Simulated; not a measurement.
# Si2Pt2Th, a composed functional +U: a self-consistent calculation at fixed positions

Program: an electronic-structure code (development build), plane waves with its own PAW datasets. The cell is strained, with displaced atoms. It was generated, and needn't be a real material.

## Input

Lengths are in Å, energies in eV and positions fractional. Keys for the starting density, mixing and convergence are left out.

```yaml
crystal:
  lattice:
    - [0.028214, 4.396105, 0.035925]
    - [4.448059, 0.028214, -0.019782]
    - [2.26088, 2.170856, -5.044395]
  atoms:
    - { symbol: Si, position: [0.366395, 0.35075, 0.265805] }
    - { symbol: Si, position: [0.633346, 0.611294, 0.723003] }
    - { symbol: Pt, position: [0.734856, 0.222325, 0.522796] }
    - { symbol: Pt, position: [0.260395, 0.764608, 0.501543] }
    - { symbol: Th, position: [0.992643, 0.994591, 0.004561] }
kpoints:
  mp_grid: { grid: [5, 5, 4], shift: [0.0, 0.0, 0.5] }
magnetization:
  spin_polarized: false
scf:
  occupations: { method: fermi_dirac }
  lower_state_search: "off"
hamiltonian:
  pseudopotentials: { kind: paw }
  xc: { exchange: rpw86, correlation: pbe }
  hubbard:
    projectors: all-electron-ortho-atomic
    sites: [{ species: Pt, l: d, u_eff: 5.51 }]
basis:
  ecutwfc: 420
```

## Result

- Free energy: -39828.0185 eV per cell, -7965.6037 eV per atom (its zero depends on the PAW datasets)
- Energy extrapolated to zero smearing: -39827.9760 eV per cell
- Valence electrons: 56
- k-points at the start of the run: 50
- Spin: not polarised

Electrons near each atom are the smooth valence density's integral over a sphere (radii in Å: Si 1.40, Pt 1.40, Th 1.40). The spheres may overlap, only waves up to 11 Å⁻¹ are summed, and the values aren't ionic charges.

| Atom | Electrons |
|---|---|
| Si 1 | 3.46 |
| Si 2 | 3.62 |
| Pt 3 | 17.27 |
| Pt 4 | 17.28 |
| Th 5 | 8.37 |

Eigenvalues of the Hubbard occupation matrices (for one spin):

- Pt 3 5d: 0.89 0.91 0.91 0.93 0.96
- Pt 4 5d: 0.89 0.91 0.91 0.93 0.96

Long-wave Fourier components of the smooth valence density, as its integral over the cell times exp(-iG·r), in electrons:

| h k l | d, Å | Re | Im |
|---|---|---|---|
| 0 0 1 | 5.052 | -22.8 | 2.05 |
| 0 1 1 | 4.084 | 1.81 | -0.30 |
| 0 1 0 | 4.057 | 6.97 | 0.01 |
| 1 0 0 | 4.055 | 1.21 | 0.25 |
| 1 0 1 | 4.006 | 3.79 | 0.00 |
| 1 1 1 | 3.147 | -16.2 | 1.08 |
| 1 -1 0 | 3.106 | -16.3 | 0.35 |
| 0 1 2 | 2.697 | 4.09 | 0.17 |
| 1 0 -1 | 2.695 | 6.97 | 0.43 |
| 1 1 0 | 2.677 | 21.8 | 1.26 |
| 0 1 -1 | 2.673 | 0.13 | -0.19 |
| 1 -1 -1 | 2.668 | 22.0 | 1.14 |
| 1 1 2 | 2.664 | 21.8 | -1.89 |
| 1 0 2 | 2.652 | 4.94 | -0.08 |

This state isn't known to be the ground state.
